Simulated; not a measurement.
# Li8Ge4Cu2, BLYP: a self-consistent calculation at fixed positions

Program: an electronic-structure code (development build), plane waves with its own PAW datasets. The cell is a known structure type with other elements put in, at an estimated volume. It was generated, and needn't be a real material.

## Input

Lengths are in Å, energies in eV and positions fractional. Keys for the starting density, mixing and convergence are left out.

```yaml
crystal:
  lattice:
    - [2.3358239, 1.34858949, 5.99714382]
    - [-2.33582489, 4.04576747, 0.0]
    - [7.00747367, -1.34858949, -5.99714382]
  atoms:
    - { symbol: Li, position: [0.074, 0.213, 0.713] }
    - { symbol: Li, position: [0.574, 0.213, 0.213] }
    - { symbol: Li, position: [0.426, 0.787, 0.787] }
    - { symbol: Li, position: [0.926, 0.787, 0.287] }
    - { symbol: Li, position: [0.354, 0.073, 0.573] }
    - { symbol: Li, position: [0.854, 0.073, 0.073] }
    - { symbol: Li, position: [0.146, 0.927, 0.927] }
    - { symbol: Li, position: [0.646, 0.927, 0.427] }
    - { symbol: Ge, position: [0.27, 0.365, 0.365] }
    - { symbol: Ge, position: [0.77, 0.365, 0.865] }
    - { symbol: Ge, position: [0.23, 0.635, 0.135] }
    - { symbol: Ge, position: [0.73, 0.635, 0.635] }
    - { symbol: Cu, position: [0.0, 0.5, 0.5] }
    - { symbol: Cu, position: [0.5, 0.5, 0.0] }
kpoints:
  mp_grid: { grid: [3, 5, 3], shift: [0.5, 0.0, 0.5] }
magnetization:
  spin_polarized: false
scf:
  occupations: { method: fermi_dirac }
hamiltonian:
  pseudopotentials: { kind: paw }
  xc: blyp
basis:
  ecutwfc: 420
```

## Result

- Free energy: -32131.5900 eV per cell, -2295.1136 eV per atom (its zero depends on the PAW datasets)
- Energy extrapolated to zero smearing: -32131.5035 eV per cell
- Valence electrons: 118
- k-points at the start of the run: 23
- Spin: not polarised

Electrons near each atom are the smooth valence density's integral over a sphere (radii in Å: Li 1.40, Ge 1.40, Cu 1.40). The spheres may overlap, only waves up to 11 Å⁻¹ are summed, and the values aren't ionic charges.

| Atom | Electrons |
|---|---|
| Li 1 | 2.66 |
| Li 2 | 2.66 |
| Li 3 | 2.66 |
| Li 4 | 2.66 |
| Li 5 | 2.65 |
| Li 6 | 2.65 |
| Li 7 | 2.65 |
| Li 8 | 2.65 |
| Ge 9 | 12.84 |
| Ge 10 | 12.84 |
| Ge 11 | 12.84 |
| Ge 12 | 12.84 |
| Cu 13 | 18.50 |
| Cu 14 | 18.50 |

Long-wave Fourier components of the smooth valence density, as its integral over the cell times exp(-iG·r), in electrons:

| h k l | d, Å | Re | Im |
|---|---|---|---|
| 1 0 -1 | 5.997 | 1.53 | 0.00 |
| 0 1 0 | 3.947 | -52.1 | 0.00 |
| 0 1 -2 | 3.947 | -52.1 | 0.00 |
| 1 0 1 | 3.947 | -52.1 | 0.00 |
| 1 1 -1 | 3.690 | 23.8 | 0.00 |
| 1 -1 1 | 3.690 | 23.8 | 0.00 |
| 0 0 2 | 3.690 | 23.8 | 0.00 |
| 1 1 -3 | 3.008 | -5.92 | 0.00 |
| 1 -1 -1 | 3.008 | -5.91 | 0.00 |
| 2 0 0 | 3.008 | -5.94 | 0.00 |
| 2 0 -2 | 2.999 | 35.4 | 0.00 |
| 2 1 -2 | 2.689 | -9.45 | 0.00 |
| 2 -1 0 | 2.689 | -9.46 | 0.00 |
| 1 0 -3 | 2.689 | -9.43 | 0.00 |

This state isn't known to be the ground state.
